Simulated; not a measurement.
# Mg8Tb4, a composed functional: a self-consistent calculation at fixed positions

Program: an electronic-structure code (development build), plane waves with its own PAW datasets. The cell is disordered. It was generated, and needn't be a real material.

## Input

Lengths are in Å, energies in eV and positions fractional. Keys for the starting density, mixing and convergence are left out.

```yaml
crystal:
  lattice:
    - [6.534162, 0.48666, 1.038598]
    - [1.037455, 6.940108, 0.026535]
    - [0.745147, -0.630888, 7.898332]
  atoms:
    - { symbol: Mg, position: [0.640827, 0.705882, 0.22104] }
    - { symbol: Mg, position: [0.210739, 0.012304, 0.360162] }
    - { symbol: Mg, position: [0.061037, 0.640342, 0.691541] }
    - { symbol: Mg, position: [0.548674, 0.147425, 0.452952] }
    - { symbol: Mg, position: [0.581929, 0.53631, 0.553791] }
    - { symbol: Mg, position: [0.876091, 0.319718, 0.243493] }
    - { symbol: Mg, position: [0.530806, 0.872347, 0.932773] }
    - { symbol: Mg, position: [0.878259, 0.811146, 0.440506] }
    - { symbol: Tb, position: [0.029745, 0.888879, 0.044013] }
    - { symbol: Tb, position: [0.736951, 0.398234, 0.885597] }
    - { symbol: Tb, position: [0.277137, 0.270196, 0.846482] }
    - { symbol: Tb, position: [0.292507, 0.45966, 0.261649] }
kpoints:
  mp_grid: { grid: [3, 3, 3], shift: [0.0, 0.0, 0.0] }
magnetization:
  spin_polarized: false
scf:
  occupations: { method: fermi_dirac, width: 0.083 }
  lower_state_search: standard
hamiltonian:
  pseudopotentials: { kind: paw }
  xc: { exchange: r2scan, correlation: pbesol }
basis:
  ecutwfc: 500
```

## Result

- Free energy: -55273.1316 eV per cell, -4606.0943 eV per atom (its zero depends on the PAW datasets)
- Energy extrapolated to zero smearing: -55272.8681 eV per cell
- Valence electrons: 156
- k-points at the start of the run: 14
- Spin: not polarised

Electrons near each atom are the smooth valence density's integral over a sphere (radii in Å: Mg 1.40, Tb 1.40). The spheres may overlap, only waves up to 11 Å⁻¹ are summed, and the values aren't ionic charges.

| Atom | Electrons |
|---|---|
| Mg 1 | 9.03 |
| Mg 2 | 8.85 |
| Mg 3 | 8.89 |
| Mg 4 | 8.95 |
| Mg 5 | 8.88 |
| Mg 6 | 8.97 |
| Mg 7 | 8.85 |
| Mg 8 | 8.99 |
| Tb 9 | 16.73 |
| Tb 10 | 16.76 |
| Tb 11 | 16.76 |
| Tb 12 | 16.74 |

Long-wave Fourier components of the smooth valence density, as its integral over the cell times exp(-iG·r), in electrons:

| h k l | d, Å | Re | Im |
|---|---|---|---|
| 0 0 1 | 7.667 | 13.1 | -12.6 |
| 0 1 0 | 6.798 | -15.8 | -3.48 |
| 1 0 0 | 6.247 | 0.17 | -2.48 |
| 1 0 1 | 5.617 | 5.86 | -5.32 |
| 0 1 -1 | 5.420 | -5.73 | 3.26 |
| 1 1 0 | 5.277 | -0.84 | 5.98 |
| 0 1 1 | 4.808 | 11.9 | -10.3 |
| 1 1 1 | 4.633 | 5.52 | -22.5 |
| 1 0 -1 | 4.321 | 11.1 | 2.39 |
| 1 -1 0 | 4.130 | 22.1 | -20.3 |
| 1 1 -1 | 4.108 | 3.41 | -3.74 |
| 1 -1 1 | 4.080 | 17.0 | -8.94 |
| 0 0 2 | 3.833 | -3.56 | 30.6 |
| 1 0 2 | 3.732 | 0.40 | 5.26 |

This state isn't known to be the ground state.
